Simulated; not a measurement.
# SrMoMgO6, B3LYP: a self-consistent calculation at fixed positions

Program: an electronic-structure code (development build), plane waves with its own PAW datasets. The cell is a crystal's, with a point defect. It was generated, and needn't be a real material.

## Input

Lengths are in Å, energies in eV and positions fractional. Keys for the starting density, mixing and convergence are left out.

```yaml
crystal:
  lattice:
    - [-0.017015, 5.458088, 0.020579]
    - [5.46157, -0.01558, -0.009534]
    - [2.729741, 2.705123, -3.903745]
  atoms:
    - { symbol: Sr, position: [0.716933, 0.217969, 0.484392] }
    - { symbol: Mo, position: [0.998248, 0.003379, 0.977336] }
    - { symbol: Mg, position: [0.510376, 0.542163, 0.012889] }
    - { symbol: O, position: [0.283653, 0.296482, 0.436865] }
    - { symbol: O, position: [0.754791, 0.8026, 0.470323] }
    - { symbol: O, position: [0.164033, 0.208201, 0.045433] }
    - { symbol: O, position: [0.776349, 0.756088, 0.972698] }
    - { symbol: O, position: [0.279027, 0.790802, 0.044494] }
    - { symbol: O, position: [0.762642, 0.203583, 0.957409] }
kpoints:
  mp_grid: { grid: [2, 2, 3], shift: [0, 0, 0] }
magnetization:
  spin_polarized: false
scf:
  occupations: { method: fermi_dirac }
hamiltonian:
  pseudopotentials: { kind: paw }
  xc: b3lyp
total_charge: -1
basis:
  ecutwfc: 420
```

## Result

The hybrid ran on the mesh above. Its free energy and density were then corrected to a 4×4×5 mesh, by adding the change that a BLYP run showed between the two meshes.

- Free energy: -13859.3588 eV per cell, -1539.9288 eV per atom (its zero depends on the PAW datasets)
- Valence electrons: 71
- k-points at the start of the run: 8
- Spin: not polarised

Electrons near each atom are the smooth valence density's integral over a sphere (radii in Å: Sr 1.40, Mo 1.40, Mg 1.40, O 0.95). The spheres may overlap, only waves up to 11 Å⁻¹ are summed, and the values aren't ionic charges.

| Atom | Electrons |
|---|---|
| Sr 1 | 8.19 |
| Mo 2 | 14.67 |
| Mg 3 | 11.34 |
| O 4 | 5.80 |
| O 5 | 5.76 |
| O 6 | 5.86 |
| O 7 | 5.92 |
| O 8 | 5.75 |
| O 9 | 5.90 |

Long-wave Fourier components of the smooth valence density, as its integral over the cell times exp(-iG·r), in electrons:

| h k l | d, Å | Re | Im |
|---|---|---|---|
| 1 0 0 | 4.492 | 2.59 | 7.99 |
| 0 1 1 | 4.485 | 3.72 | 10.6 |
| 0 1 0 | 4.470 | 8.17 | -4.31 |
| 1 0 1 | 4.459 | 1.51 | -2.87 |
| 0 0 1 | 3.909 | 21.0 | -3.56 |
| 1 -1 0 | 3.872 | 21.1 | 6.04 |
| 1 1 1 | 3.849 | 20.1 | -9.73 |
| 1 -1 -1 | 2.762 | 9.44 | 3.81 |
| 1 1 0 | 2.747 | 10.1 | -0.18 |
| 1 -1 1 | 2.740 | 10.1 | -0.06 |
| 1 1 2 | 2.739 | 4.64 | -2.61 |
| 0 2 1 | 2.731 | 9.74 | -5.65 |
| 2 0 1 | 2.729 | 10.6 | 1.91 |
| 1 0 -1 | 2.359 | 6.62 | -3.89 |

This state isn't known to be the ground state.
